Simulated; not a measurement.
# B2Os2Nd, PBE: a self-consistent calculation at fixed positions

Program: an electronic-structure code (development build), plane waves with its own PAW datasets. The cell is a known structure type with other elements put in, then strained and with its atoms displaced. It was generated, and needn't be a real material.

## Input

Lengths are in Å, energies in eV and positions fractional. Keys for the starting density, mixing and convergence are left out.

```yaml
crystal:
  lattice:
    - [0.005296, 3.92175, 0.072979]
    - [3.908928, 0.005296, -0.003479]
    - [1.961239, 1.876947, -4.665017]
  atoms:
    - { symbol: B, position: [0.399127, 0.362394, 0.228032] }
    - { symbol: B, position: [0.63361, 0.621735, 0.792149] }
    - { symbol: Os, position: [0.758635, 0.285242, 0.485291] }
    - { symbol: Os, position: [0.264095, 0.75832, 0.453145] }
    - { symbol: Nd, position: [0.970058, 0.971629, 0.038201] }
kpoints:
  mp_grid: { grid: [5, 5, 4], shift: [0.5, 0.5, 0.5] }
magnetization:
  spin_polarized: false
scf:
  occupations: { method: fermi_dirac }
  lower_state_search: "off"
hamiltonian:
  pseudopotentials: { kind: paw }
  xc: pbe
basis:
  ecutwfc: 420
```

## Result

- Free energy: -30410.8582 eV per cell, -6082.1716 eV per atom (its zero depends on the PAW datasets)
- Energy extrapolated to zero smearing: -30410.6432 eV per cell
- Valence electrons: 52
- k-points at the start of the run: 50
- Spin: not polarised

Electrons near each atom are the smooth valence density's integral over a sphere (radii in Å: B 1.15, Os 1.40, Nd 1.40). The spheres may overlap, only waves up to 11 Å⁻¹ are summed, and the values aren't ionic charges.

| Atom | Electrons |
|---|---|
| B 1 | 2.97 |
| B 2 | 2.57 |
| Os 3 | 15.01 |
| Os 4 | 15.08 |
| Nd 5 | 11.78 |

Long-wave Fourier components of the smooth valence density, as its integral over the cell times exp(-iG·r), in electrons:

| h k l | d, Å | Re | Im |
|---|---|---|---|
| 0 0 1 | 4.697 | -13.9 | -7.30 |
| 1 0 0 | 3.666 | 5.05 | 1.85 |
| 0 1 1 | 3.611 | 9.08 | -0.25 |
| 0 1 0 | 3.607 | 3.79 | 1.58 |
| 1 0 1 | 3.571 | 3.46 | -0.17 |
| 1 1 1 | 2.772 | -8.28 | 0.72 |
| 1 -1 0 | 2.764 | -8.32 | -1.44 |
| 1 0 -1 | 2.492 | 7.05 | 1.54 |
| 0 1 2 | 2.446 | 1.21 | -2.45 |
| 0 1 -1 | 2.442 | 5.11 | 2.11 |
| 1 1 0 | 2.413 | 17.9 | -1.17 |
| 1 -1 -1 | 2.411 | 18.4 | -0.60 |
| 1 0 2 | 2.404 | 7.48 | -0.69 |
| 1 1 2 | 2.361 | 17.7 | 1.66 |

This state isn't known to be the ground state.
